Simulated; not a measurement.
# Lu4In4Rh4, a composed functional: a self-consistent calculation at fixed positions

Program: an electronic-structure code (development build), plane waves with its own PAW datasets. The cell is strained, with displaced atoms. It was generated, and needn't be a real material.

## Input

Lengths are in Å, energies in eV and positions fractional. Keys for the starting density, mixing and convergence are left out.

```yaml
crystal:
  lattice:
    - [6.860127, -0.096995, 0.098026]
    - [-0.058048, 3.910116, -0.009582]
    - [0.120448, -0.019674, 8.5133]
  atoms:
    - { symbol: Lu, position: [0.021622, 0.26134, 0.817743] }
    - { symbol: Lu, position: [0.453709, 0.779527, 0.328553] }
    - { symbol: Lu, position: [0.538792, 0.293723, 0.65585] }
    - { symbol: Lu, position: [0.963302, 0.740832, 0.169999] }
    - { symbol: In, position: [0.138596, 0.270142, 0.470423] }
    - { symbol: In, position: [0.367529, 0.749079, 0.933318] }
    - { symbol: In, position: [0.630514, 0.258041, 0.056941] }
    - { symbol: In, position: [0.855856, 0.762322, 0.557834] }
    - { symbol: Rh, position: [0.748838, 0.288541, 0.37742] }
    - { symbol: Rh, position: [0.77057, 0.723565, 0.871852] }
    - { symbol: Rh, position: [0.250834, 0.254915, 0.144097] }
    - { symbol: Rh, position: [0.246744, 0.717968, 0.643483] }
kpoints:
  mp_grid: { grid: [3, 5, 2], shift: [0.5, 0.5, 0.5] }
magnetization:
  spin_polarized: false
scf:
  occupations: { method: gaussian, width: 0.0588 }
  lower_state_search: "off"
hamiltonian:
  pseudopotentials: { kind: paw }
  xc: { exchange: r2scan, correlation: pbesol }
basis:
  ecutwfc: 500
```

## Result

- Free energy: -107205.5422 eV per cell, -8933.7952 eV per atom (its zero depends on the PAW datasets)
- Energy extrapolated to zero smearing: -107205.5366 eV per cell
- Valence electrons: 220
- k-points at the start of the run: 15
- Spin: not polarised

Electrons near each atom are the smooth valence density's integral over a sphere (radii in Å: Lu 1.40, In 1.40, Rh 1.40). The spheres may overlap, only waves up to 11 Å⁻¹ are summed, and the values aren't ionic charges.

| Atom | Electrons |
|---|---|
| Lu 1 | 23.08 |
| Lu 2 | 22.94 |
| Lu 3 | 23.02 |
| Lu 4 | 22.93 |
| In 5 | 11.88 |
| In 6 | 11.72 |
| In 7 | 11.77 |
| In 8 | 11.88 |
| Rh 9 | 16.56 |
| Rh 10 | 16.60 |
| Rh 11 | 16.47 |
| Rh 12 | 16.69 |

Long-wave Fourier components of the smooth valence density, as its integral over the cell times exp(-iG·r), in electrons:

| h k l | d, Å | Re | Im |
|---|---|---|---|
| 0 0 1 | 8.511 | -4.48 | 2.72 |
| 1 0 0 | 6.856 | 1.86 | 1.11 |
| 1 0 1 | 5.415 | 13.9 | 5.45 |
| 1 0 -1 | 5.267 | 17.2 | -3.26 |
| 0 0 2 | 4.255 | -19.5 | -5.07 |
| 0 1 0 | 3.909 | -13.5 | 0.37 |
| 1 0 2 | 3.662 | -23.1 | 5.58 |
| 1 0 -2 | 3.571 | 13.6 | 5.97 |
| 0 1 -1 | 3.558 | -15.3 | 12.8 |
| 0 1 1 | 3.547 | 19.6 | -3.33 |
| 1 -1 0 | 3.439 | -2.80 | -4.62 |
| 2 0 0 | 3.428 | 13.6 | 7.15 |
| 1 1 0 | 3.354 | 0.88 | -1.94 |
| 2 0 1 | 3.211 | 16.2 | 5.81 |

This state isn't known to be the ground state.
